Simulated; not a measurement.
# In2AuTe4, LDA: a self-consistent calculation at fixed positions

Program: an electronic-structure code (development build), plane waves with its own PAW datasets. The cell is a known structure type with other elements put in, then strained and with its atoms displaced. It was generated, and needn't be a real material.

## Input

Lengths are in Å, energies in eV and positions fractional. Keys for the starting density, mixing and convergence are left out.

```yaml
crystal:
  lattice:
    - [-0.021494, 6.163086, -0.010295]
    - [6.154477, -0.021494, 0.012658]
    - [3.053836, 3.08109, -6.208373]
  atoms:
    - { symbol: In, position: [0.741463, 0.249283, 0.501234] }
    - { symbol: Au, position: [0.01113, 0.986895, 0.991819] }
    - { symbol: Te, position: [0.372749, 0.402789, 0.734226] }
    - { symbol: Te, position: [0.600673, 0.098738, 0.266642] }
    - { symbol: Te, position: [0.914244, 0.869432, 0.726872] }
    - { symbol: Te, position: [0.132583, 0.623489, 0.276072] }
    - { symbol: In, position: [0.484035, 0.508525, 0.998885] }
kpoints:
  mp_grid: { grid: [3, 3, 3], shift: [0.5, 0.5, 0.5] }
magnetization:
  spin_polarized: false
scf:
  occupations: { method: fermi_dirac }
  lower_state_search: "off"
hamiltonian:
  pseudopotentials: { kind: paw }
  xc: lda
basis:
  ecutwfc: 420
```

## Result

- Free energy: -51088.8290 eV per cell, -7298.4041 eV per atom (its zero depends on the PAW datasets)
- Energy extrapolated to zero smearing: -51088.7654 eV per cell
- Valence electrons: 109
- k-points at the start of the run: 14
- Spin: not polarised

Electrons near each atom are the smooth valence density's integral over a sphere (radii in Å: In 1.40, Au 1.40, Te 1.40). The spheres may overlap, only waves up to 11 Å⁻¹ are summed, and the values aren't ionic charges.

| Atom | Electrons |
|---|---|
| In 1 | 11.59 |
| Au 2 | 17.83 |
| Te 3 | 14.16 |
| Te 4 | 14.10 |
| Te 5 | 14.11 |
| Te 6 | 14.15 |
| In 7 | 11.57 |

Long-wave Fourier components of the smooth valence density, as its integral over the cell times exp(-iG·r), in electrons:

| h k l | d, Å | Re | Im |
|---|---|---|---|
| 0 0 1 | 6.210 | 9.72 | 1.06 |
| 1 0 1 | 5.528 | 5.93 | -7.43 |
| 0 1 0 | 5.523 | 5.12 | -5.07 |
| 1 0 0 | 5.513 | 5.41 | 3.76 |
| 0 1 1 | 5.505 | 5.15 | 8.68 |
| 1 -1 0 | 4.370 | 13.9 | -1.51 |
| 1 1 1 | 4.340 | 14.3 | 2.65 |
| 1 -1 1 | 3.583 | 32.5 | 42.5 |
| 1 -1 -1 | 3.565 | 28.9 | -42.8 |
| 1 1 0 | 3.558 | 31.6 | 43.0 |
| 1 1 2 | 3.556 | 29.0 | -39.6 |
| 1 0 2 | 3.442 | 5.80 | 10.6 |
| 0 1 -1 | 3.441 | 5.12 | 10.7 |
| 1 0 -1 | 3.431 | 3.63 | -13.1 |

This state isn't known to be the ground state.
